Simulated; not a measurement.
# Ca4Ga4Pt4, r2SCAN: a self-consistent calculation at fixed positions

Program: an electronic-structure code (development build), plane waves with its own PAW datasets. The cell matches entry 1527281 of the Crystallography Open Database, at 0.996 times its volume per atom.

## Input

Lengths are in Å, energies in eV and positions fractional. Keys for the starting density, mixing and convergence are left out.

```yaml
crystal:
  lattice:
    - [7.174841, 0.0, 0.0]
    - [0.0, 4.423353, 0.0]
    - [0.0, 0.0, 7.585317]
  atoms:
    - { symbol: Ca, position: [0.0088, 0.25, 0.6911] }
    - { symbol: Ca, position: [0.4912, 0.75, 0.1911] }
    - { symbol: Ca, position: [0.5088, 0.25, 0.8089] }
    - { symbol: Ca, position: [0.9912, 0.75, 0.3089] }
    - { symbol: Ga, position: [0.1704, 0.25, 0.0788] }
    - { symbol: Ga, position: [0.3296, 0.75, 0.5788] }
    - { symbol: Ga, position: [0.6704, 0.25, 0.4212] }
    - { symbol: Ga, position: [0.8296, 0.75, 0.9212] }
    - { symbol: Pt, position: [0.2983, 0.25, 0.4014] }
    - { symbol: Pt, position: [0.2017, 0.75, 0.9014] }
    - { symbol: Pt, position: [0.7983, 0.25, 0.0986] }
    - { symbol: Pt, position: [0.7017, 0.75, 0.5986] }
kpoints:
  mp_grid: { grid: [3, 4, 3], shift: [0.0, 0.5, 0.5] }
magnetization:
  spin_polarized: false
scf:
  occupations: { method: fermi_dirac }
  lower_state_search: "off"
hamiltonian:
  pseudopotentials: { kind: paw }
  xc: r2scan
basis:
  ecutwfc: 500
```

## Result

- Free energy: -72606.8820 eV per cell, -6050.5735 eV per atom (its zero depends on the PAW datasets)
- Energy extrapolated to zero smearing: -72606.7656 eV per cell
- Valence electrons: 164
- k-points at the start of the run: 8
- Spin: not polarised

Electrons near each atom are the smooth valence density's integral over a sphere (radii in Å: Ca 1.40, Ga 1.40, Pt 1.40). The spheres may overlap, only waves up to 11 Å⁻¹ are summed, and the values aren't ionic charges.

| Atom | Electrons |
|---|---|
| Ca 1 | 8.51 |
| Ca 2 | 8.51 |
| Ca 3 | 8.51 |
| Ca 4 | 8.51 |
| Ga 5 | 12.15 |
| Ga 6 | 12.15 |
| Ga 7 | 12.15 |
| Ga 8 | 12.15 |
| Pt 9 | 17.09 |
| Pt 10 | 17.09 |
| Pt 11 | 17.09 |
| Pt 12 | 17.09 |

Long-wave Fourier components of the smooth valence density, as its integral over the cell times exp(-iG·r), in electrons:

| h k l | d, Å | Re | Im |
|---|---|---|---|
| 1 0 1 | 5.213 | 22.5 | 0.00 |
| 1 0 -1 | 5.213 | 22.5 | 0.00 |
| 0 1 1 | 3.821 | -25.0 | 0.00 |
| 0 1 -1 | 3.821 | 25.0 | 0.00 |
| 0 0 2 | 3.793 | 19.5 | 0.00 |
| 2 0 0 | 3.587 | -37.6 | 0.00 |
| 1 1 1 | 3.373 | 8.15 | 0.00 |
| 1 1 -1 | 3.373 | 8.15 | 0.00 |
| 1 -1 1 | 3.373 | -8.15 | 0.00 |
| 1 -1 -1 | 3.373 | -8.15 | 0.00 |
| 1 0 2 | 3.353 | 14.2 | 0.00 |
| 1 0 -2 | 3.353 | -14.2 | 0.00 |
| 2 0 1 | 3.243 | 2.76 | 0.00 |
| 2 0 -1 | 3.243 | -2.76 | 0.00 |

This state isn't known to be the ground state.
